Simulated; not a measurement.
# SrI3Mg, BLYP: a self-consistent calculation at fixed positions

Program: an electronic-structure code (development build), plane waves with its own PAW datasets. The cell is a known structure type with other elements put in, at an estimated volume. It was generated, and needn't be a real material.

## Input

Lengths are in Å, energies in eV and positions fractional. Keys for the starting density, mixing and convergence are left out.

```yaml
crystal:
  lattice:
    - [0.0, 5.264243, 0.0]
    - [5.264243, 0.0, 0.0]
    - [2.632122, 2.632122, -7.088403]
  atoms:
    - { symbol: Sr, position: [0.0, 0.0, 0.0] }
    - { symbol: I, position: [0.6108, 0.6108, 0.7784] }
    - { symbol: I, position: [0.3892, 0.3892, 0.2216] }
    - { symbol: I, position: [0.75, 0.25, 0.5] }
    - { symbol: Mg, position: [0.25, 0.75, 0.5] }
kpoints:
  mp_grid: { grid: [4, 4, 3], shift: [0.0, 0.0, 0.5] }
magnetization:
  spin_polarized: false
scf:
  occupations: { method: fermi_dirac }
  lower_state_search: "off"
hamiltonian:
  pseudopotentials: { kind: paw }
  xc: blyp
basis:
  ecutwfc: 420
```

## Result

- Free energy: -28076.7045 eV per cell, -5615.3409 eV per atom (its zero depends on the PAW datasets)
- Energy extrapolated to zero smearing: -28076.6663 eV per cell
- Valence electrons: 71
- k-points at the start of the run: 17
- Spin: not polarised

Electrons near each atom are the smooth valence density's integral over a sphere (radii in Å: Sr 1.40, I 1.40, Mg 1.40). The spheres may overlap, only waves up to 11 Å⁻¹ are summed, and the values aren't ionic charges.

| Atom | Electrons |
|---|---|
| Sr 1 | 7.86 |
| I 2 | 15.13 |
| I 3 | 15.13 |
| I 4 | 15.17 |
| Mg 5 | 8.62 |

Long-wave Fourier components of the smooth valence density, as its integral over the cell times exp(-iG·r), in electrons:

| h k l | d, Å | Re | Im |
|---|---|---|---|
| 0 0 1 | 7.088 | -10.9 | 0.00 |
| 0 1 1 | 4.935 | -14.4 | 5.51 |
| 1 0 1 | 4.935 | -14.4 | -5.51 |
| 0 1 0 | 4.935 | -14.4 | -5.51 |
| 1 0 0 | 4.935 | -14.4 | 5.51 |
| 1 1 1 | 3.722 | 9.83 | 0.00 |
| 1 -1 0 | 3.722 | 9.83 | 0.00 |
| 0 0 2 | 3.544 | 2.82 | 0.00 |
| 0 1 2 | 3.517 | 16.7 | -4.00 |
| 1 0 2 | 3.517 | 16.7 | 4.00 |
| 0 1 -1 | 3.517 | 16.7 | 4.00 |
| 1 0 -1 | 3.517 | 16.7 | -4.00 |
| 1 1 2 | 3.296 | 27.2 | 0.00 |
| 1 -1 1 | 3.296 | 27.2 | 0.00 |

This state isn't known to be the ground state.
